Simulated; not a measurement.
# Cu3Be2O8, RPBE: a self-consistent calculation at fixed positions

Program: an electronic-structure code (development build), plane waves with its own PAW datasets. The cell is a known structure type with other elements put in, at an estimated volume. It was generated, and needn't be a real material.

## Input

Lengths are in Å, energies in eV and positions fractional. Keys for the starting density, mixing and convergence are left out.

```yaml
crystal:
  lattice:
    - [5.007148, 0.0, 0.0]
    - [1.926422, 4.78731, 0.0]
    - [0.143315, 2.339608, 5.813833]
  atoms:
    - { symbol: Cu, position: [0.0, 0.0, 0.0] }
    - { symbol: Cu, position: [0.2859, 0.21618, 0.31047] }
    - { symbol: Cu, position: [0.7141, 0.78382, 0.68953] }
    - { symbol: Be, position: [0.3712, 0.3538, 0.78267] }
    - { symbol: Be, position: [0.6288, 0.6462, 0.21733] }
    - { symbol: O, position: [0.8601, 0.313, 0.3408] }
    - { symbol: O, position: [0.1399, 0.687, 0.6592] }
    - { symbol: O, position: [0.31, 0.6289, 0.1652] }
    - { symbol: O, position: [0.69, 0.3711, 0.8348] }
    - { symbol: O, position: [0.2365, 0.1929, 0.0267] }
    - { symbol: O, position: [0.7635, 0.8071, 0.9733] }
    - { symbol: O, position: [0.386, 0.1686, 0.607] }
    - { symbol: O, position: [0.614, 0.8314, 0.393] }
kpoints:
  mp_grid: { grid: [4, 4, 3], shift: [0.0, 0.5, 0.5] }
magnetization:
  spin_polarized: false
scf:
  occupations: { method: fermi_dirac, width: 0.0275 }
  lower_state_search: "off"
hamiltonian:
  pseudopotentials: { kind: paw }
  xc: rpbe
basis:
  ecutwfc: 420
```

## Result

- Free energy: -24621.1578 eV per cell, -1893.9352 eV per atom (its zero depends on the PAW datasets)
- Energy extrapolated to zero smearing: -24621.1367 eV per cell
- Valence electrons: 109
- k-points at the start of the run: 24
- Spin: not polarised

Electrons near each atom are the smooth valence density's integral over a sphere (radii in Å: Cu 1.40, Be 1.31, O 0.95). The spheres may overlap, only waves up to 11 Å⁻¹ are summed, and the values aren't ionic charges.

| Atom | Electrons |
|---|---|
| Cu 1 | 19.34 |
| Cu 2 | 19.27 |
| Cu 3 | 19.27 |
| Be 4 | 4.08 |
| Be 5 | 4.08 |
| O 6 | 5.50 |
| O 7 | 5.50 |
| O 8 | 5.58 |
| O 9 | 5.58 |
| O 10 | 5.64 |
| O 11 | 5.64 |
| O 12 | 5.61 |
| O 13 | 5.61 |

Long-wave Fourier components of the smooth valence density, as its integral over the cell times exp(-iG·r), in electrons:

| h k l | d, Å | Re | Im |
|---|---|---|---|
| 0 0 1 | 5.814 | 6.87 | 0.00 |
| 1 0 0 | 4.608 | 3.50 | 0.00 |
| 0 1 0 | 4.441 | 19.5 | 0.00 |
| 0 1 1 | 4.412 | -14.0 | 0.00 |
| 1 1 0 | 4.096 | -20.8 | 0.00 |
| 1 0 -1 | 3.856 | 45.8 | 0.00 |
| 1 1 1 | 3.788 | 19.6 | 0.00 |
| 1 0 1 | 3.408 | -6.78 | 0.00 |
| 1 1 -1 | 3.033 | 32.6 | 0.00 |
| 0 1 -1 | 3.026 | 33.5 | 0.00 |
| 0 1 2 | 2.999 | 41.1 | 0.00 |
| 0 0 2 | 2.907 | -4.82 | 0.00 |
| 1 -1 -1 | 2.804 | 11.4 | 0.00 |
| 1 -1 0 | 2.712 | 37.4 | 0.00 |

This state isn't known to be the ground state.
